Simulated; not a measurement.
# P2Ir2Ba, PBE: a self-consistent calculation at fixed positions

Program: an electronic-structure code (development build), plane waves with its own PAW datasets. The cell matches entry 1531850 of the Crystallography Open Database, at 1.049 times its volume per atom.

## Input

Lengths are in Å, energies in eV and positions fractional. Keys for the starting density, mixing and convergence are left out.

```yaml
crystal:
  lattice:
    - [0.0, 4.009429, 0.0]
    - [4.009429, 0.0, 0.0]
    - [2.004715, 2.004715, -6.387043]
  atoms:
    - { symbol: P, position: [0.3523, 0.3523, 0.2954] }
    - { symbol: P, position: [0.6477, 0.6477, 0.7046] }
    - { symbol: Ir, position: [0.75, 0.25, 0.5] }
    - { symbol: Ir, position: [0.25, 0.75, 0.5] }
    - { symbol: Ba, position: [0.0, 0.0, 0.0] }
kpoints:
  mp_grid: { grid: [5, 5, 3], shift: [0.5, 0.5, 0.5] }
magnetization:
  spin_polarized: false
scf:
  occupations: { method: fermi_dirac }
  lower_state_search: "off"
hamiltonian:
  pseudopotentials: { kind: paw }
  xc: pbe
basis:
  ecutwfc: 420
```

## Result

- Free energy: -31335.8658 eV per cell, -6267.1732 eV per atom (its zero depends on the PAW datasets)
- Energy extrapolated to zero smearing: -31335.8272 eV per cell
- Valence electrons: 54
- k-points at the start of the run: 24
- Spin: not polarised

Electrons near each atom are the smooth valence density's integral over a sphere (radii in Å: P 1.39, Ir 1.40, Ba 1.40). The spheres may overlap, only waves up to 11 Å⁻¹ are summed, and the values aren't ionic charges.

| Atom | Electrons |
|---|---|
| P 1 | 5.00 |
| P 2 | 5.00 |
| Ir 3 | 16.21 |
| Ir 4 | 16.21 |
| Ba 5 | 7.38 |

Long-wave Fourier components of the smooth valence density, as its integral over the cell times exp(-iG·r), in electrons:

| h k l | d, Å | Re | Im |
|---|---|---|---|
| 0 0 1 | 6.387 | -24.6 | 0.00 |
| 0 1 0 | 3.825 | 1.70 | 0.00 |
| 0 1 1 | 3.825 | 1.70 | 0.00 |
| 1 0 0 | 3.825 | 1.70 | 0.00 |
| 1 0 1 | 3.825 | 1.70 | 0.00 |
| 0 0 2 | 3.193 | 21.3 | 0.00 |
| 0 1 2 | 2.919 | 6.22 | 0.00 |
| 0 1 -1 | 2.919 | 6.22 | 0.00 |
| 1 0 2 | 2.919 | 6.22 | 0.00 |
| 1 0 -1 | 2.919 | 6.22 | 0.00 |
| 1 1 1 | 2.835 | -12.6 | 0.00 |
| 1 -1 0 | 2.835 | -12.6 | 0.00 |
| 1 1 0 | 2.591 | 18.8 | 0.00 |
| 1 1 2 | 2.591 | 18.8 | 0.00 |

This state isn't known to be the ground state.
